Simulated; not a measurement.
# NaP4As3, a composed functional: a self-consistent calculation at fixed positions

Program: an electronic-structure code (development build), plane waves with its own PAW datasets. The cell is a known structure type with other elements put in, at an estimated volume. It was generated, and needn't be a real material.

## Input

Lengths are in Å, energies in eV and positions fractional. Keys for the starting density, mixing and convergence are left out.

```yaml
crystal:
  lattice:
    - [2.156155, 3.734564, 0.0]
    - [-2.156155, 3.734564, 0.0]
    - [0.0, -2.489709, 11.328766]
  atoms:
    - { symbol: Na, position: [0.5, 0.5, 0.5] }
    - { symbol: P, position: [0.09206, 0.09206, 0.27618] }
    - { symbol: P, position: [0.90794, 0.90794, 0.72382] }
    - { symbol: P, position: [0.3006, 0.3006, 0.9018] }
    - { symbol: P, position: [0.6994, 0.6994, 0.0982] }
    - { symbol: As, position: [0.22599, 0.22599, 0.67797] }
    - { symbol: As, position: [0.77401, 0.77401, 0.32203] }
    - { symbol: As, position: [0.0, 0.0, 0.0] }
kpoints:
  mp_grid: { grid: [5, 5, 2], shift: [0.5, 0.5, 0.0] }
magnetization:
  spin_polarized: false
scf:
  occupations: { method: gaussian, width: 0.169 }
  lower_state_search: "off"
hamiltonian:
  pseudopotentials: { kind: paw }
  xc: { exchange: r2scan, correlation: pbe }
basis:
  ecutwfc: 500
```

## Result

- Free energy: -19112.8236 eV per cell, -2389.1029 eV per atom (its zero depends on the PAW datasets)
- Energy extrapolated to zero smearing: -19112.7939 eV per cell
- Valence electrons: 74
- k-points at the start of the run: 18
- Spin: not polarised

Electrons near each atom are the smooth valence density's integral over a sphere (radii in Å: Na 1.40, P 1.39, As 1.40). The spheres may overlap, only waves up to 11 Å⁻¹ are summed, and the values aren't ionic charges.

| Atom | Electrons |
|---|---|
| Na 1 | 8.16 |
| P 2 | 4.28 |
| P 3 | 4.28 |
| P 4 | 4.20 |
| P 5 | 4.20 |
| As 6 | 13.98 |
| As 7 | 13.98 |
| As 8 | 13.72 |

Long-wave Fourier components of the smooth valence density, as its integral over the cell times exp(-iG·r), in electrons:

| h k l | d, Å | Re | Im |
|---|---|---|---|
| 0 0 1 | 11.329 | -0.77 | 0.00 |
| 0 0 2 | 5.664 | 0.26 | 0.00 |
| 0 0 3 | 3.776 | 27.4 | 0.00 |
| 0 1 0 | 3.712 | 10.3 | 0.00 |
| 1 0 0 | 3.712 | 10.3 | 0.00 |
| 1 1 -1 | 3.712 | 10.3 | 0.00 |
| 0 1 -1 | 3.647 | -5.08 | 0.00 |
| 1 0 -1 | 3.647 | -5.08 | 0.00 |
| 1 1 0 | 3.647 | -5.11 | 0.00 |
| 0 1 1 | 3.419 | 33.7 | 0.00 |
| 1 0 1 | 3.419 | 33.7 | 0.00 |
| 1 1 -2 | 3.419 | 33.7 | 0.00 |
| 0 1 -2 | 3.273 | 10.1 | 0.00 |
| 1 0 -2 | 3.273 | 10.1 | 0.00 |

This state isn't known to be the ground state.
